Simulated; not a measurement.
# O2CuCr, r2SCAN +U: a self-consistent calculation at fixed positions

Program: an electronic-structure code (development build), plane waves with its own PAW datasets. The cell is a known structure type with other elements put in, at an estimated volume. It was generated, and needn't be a real material.

## Input

Lengths are in Å, energies in eV and positions fractional. Keys for the starting density, mixing and convergence are left out.

```yaml
crystal:
  lattice:
    - [1.40826, 2.439178, 0.0]
    - [-1.40826, 2.439178, 0.0]
    - [0.0, -1.626115, 5.815962]
  atoms:
    - { symbol: O, position: [0.125, 0.125, 0.375] }
    - { symbol: O, position: [0.875, 0.875, 0.625] }
    - { symbol: Cu, position: [0.0, 0.0, 0.0] }
    - { symbol: Cr, position: [0.5, 0.5, 0.5] }
kpoints:
  mp_grid: { grid: [7, 7, 3], shift: [0.0, 0.0, 0.0] }
magnetization:
  spin_polarized: false
scf:
  occupations: { method: fermi_dirac }
  lower_state_search: "off"
hamiltonian:
  pseudopotentials: { kind: paw }
  xc: r2scan
  hubbard:
    projectors: all-electron-ortho-atomic
    sites:
      - { species: Cr, l: d, u_eff: 1.45 }
      - { species: Cu, l: d, u_eff: 1.96 }
basis:
  ecutwfc: 500
```

## Result

- Free energy: -11146.4243 eV per cell, -2786.6061 eV per atom (its zero depends on the PAW datasets)
- Energy extrapolated to zero smearing: -11146.3547 eV per cell
- Valence electrons: 45
- k-points at the start of the run: 44
- Spin: not polarised

Electrons near each atom are the smooth valence density's integral over a sphere (radii in Å: O 0.95, Cu 1.40, Cr 1.40). The spheres may overlap, only waves up to 11 Å⁻¹ are summed, and the values aren't ionic charges.

| Atom | Electrons |
|---|---|
| O 1 | 6.00 |
| O 2 | 6.00 |
| Cu 3 | 18.27 |
| Cr 4 | 16.57 |

Eigenvalues of the Hubbard occupation matrices (for one spin):

- Cu 3 3d: 0.94 0.99 0.99 1.00 1.00
- Cr 4 3d: 0.34 0.34 0.46 0.47 0.67

Long-wave Fourier components of the smooth valence density, as its integral over the cell times exp(-iG·r), in electrons:

| h k l | d, Å | Re | Im |
|---|---|---|---|
| 0 0 1 | 5.816 | -2.57 | 0.00 |
| 0 0 2 | 2.908 | 23.5 | 0.00 |
| 1 0 0 | 2.416 | 10.4 | 0.00 |
| 0 1 0 | 2.416 | 10.4 | 0.00 |
| 1 1 -1 | 2.416 | 10.4 | 0.00 |
| 1 0 -1 | 2.349 | 20.6 | 0.00 |
| 0 1 -1 | 2.349 | 20.6 | 0.00 |
| 1 1 0 | 2.349 | 20.6 | 0.00 |
| 1 0 1 | 2.129 | 12.4 | 0.00 |
| 0 1 1 | 2.129 | 12.4 | 0.00 |
| 1 1 -2 | 2.129 | 12.4 | 0.00 |
| 1 0 -2 | 1.999 | 0.52 | 0.00 |
| 0 1 -2 | 1.999 | 0.52 | 0.00 |
| 1 1 1 | 1.999 | 0.52 | 0.00 |

This state isn't known to be the ground state.
